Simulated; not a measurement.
# Tm, a composed functional: a self-consistent calculation at fixed positions

Program: an electronic-structure code (development build), plane waves with its own PAW datasets. The cell is a known structure type with other elements put in, at an estimated volume. It was generated, and needn't be a real material.

## Input

Lengths are in Å, energies in eV and positions fractional. Keys for the starting density, mixing and convergence are left out.

```yaml
crystal:
  lattice:
    - [0.0, 2.270763, 2.270763]
    - [2.270763, 0.0, 2.270763]
    - [2.270763, 2.270763, 0.0]
  atoms:
    - { symbol: Tm, position: [0.0, 0.0, 0.0], spin: 2.0 }
kpoints:
  mp_grid: { grid: [4, 4, 4], shift: [0, 0, 0] }
magnetization:
  spin_polarized: true
scf:
  occupations: { method: fermi_dirac }
hamiltonian:
  pseudopotentials: { kind: paw }
  xc: { preset: r2scan0, exx: 0.111 }
basis:
  ecutwfc: 500
```

## Result

The hybrid ran on the mesh above. Its free energy and density were then corrected to a 7×7×7 mesh, by adding the change that an r2SCAN run showed between the two meshes.

- Free energy: -12920.0793 eV per cell, -12920.0793 eV per atom (its zero depends on the PAW datasets)
- Valence electrons: 23
- Spin: collinear
- Total spin moment of the cell: about 2.1 μB

Electrons near each atom are the smooth valence density's integral over a sphere (radii in Å: Tm 1.40). The spheres may overlap, only waves up to 11 Å⁻¹ are summed, and the values aren't ionic charges. The spin moments are the program's own, from other spheres that don't overlap.

| Atom | Electrons | Spin moment, μB |
|---|---|---|
| Tm 1 | 21.00 | 1.88 |

Long-wave Fourier components of the smooth valence density, as its integral over the cell times exp(-iG·r), in electrons:

| h k l | d, Å | Re | Im |
|---|---|---|---|
| 0 0 1 | 2.622 | 14.2 | 0.00 |
| 0 1 0 | 2.622 | 14.2 | 0.00 |
| 1 0 0 | 2.622 | 14.2 | 0.00 |
| 1 1 1 | 2.622 | 14.2 | 0.00 |
| 0 1 1 | 2.271 | 12.8 | 0.00 |
| 1 0 1 | 2.271 | 12.8 | 0.00 |
| 1 1 0 | 2.271 | 12.8 | 0.00 |
| 0 1 -1 | 1.606 | 8.87 | 0.00 |
| 1 0 -1 | 1.606 | 8.87 | 0.00 |
| 1 1 2 | 1.606 | 8.87 | 0.00 |
| 1 -1 0 | 1.606 | 8.87 | 0.00 |
| 1 2 1 | 1.606 | 8.87 | 0.00 |
| 2 1 1 | 1.606 | 8.87 | 0.00 |
| 0 1 2 | 1.369 | 6.90 | 0.00 |

This state isn't known to be the ground state. A hybrid can settle in a wrong state on a partly filled d or f shell, so these values are doubtful.
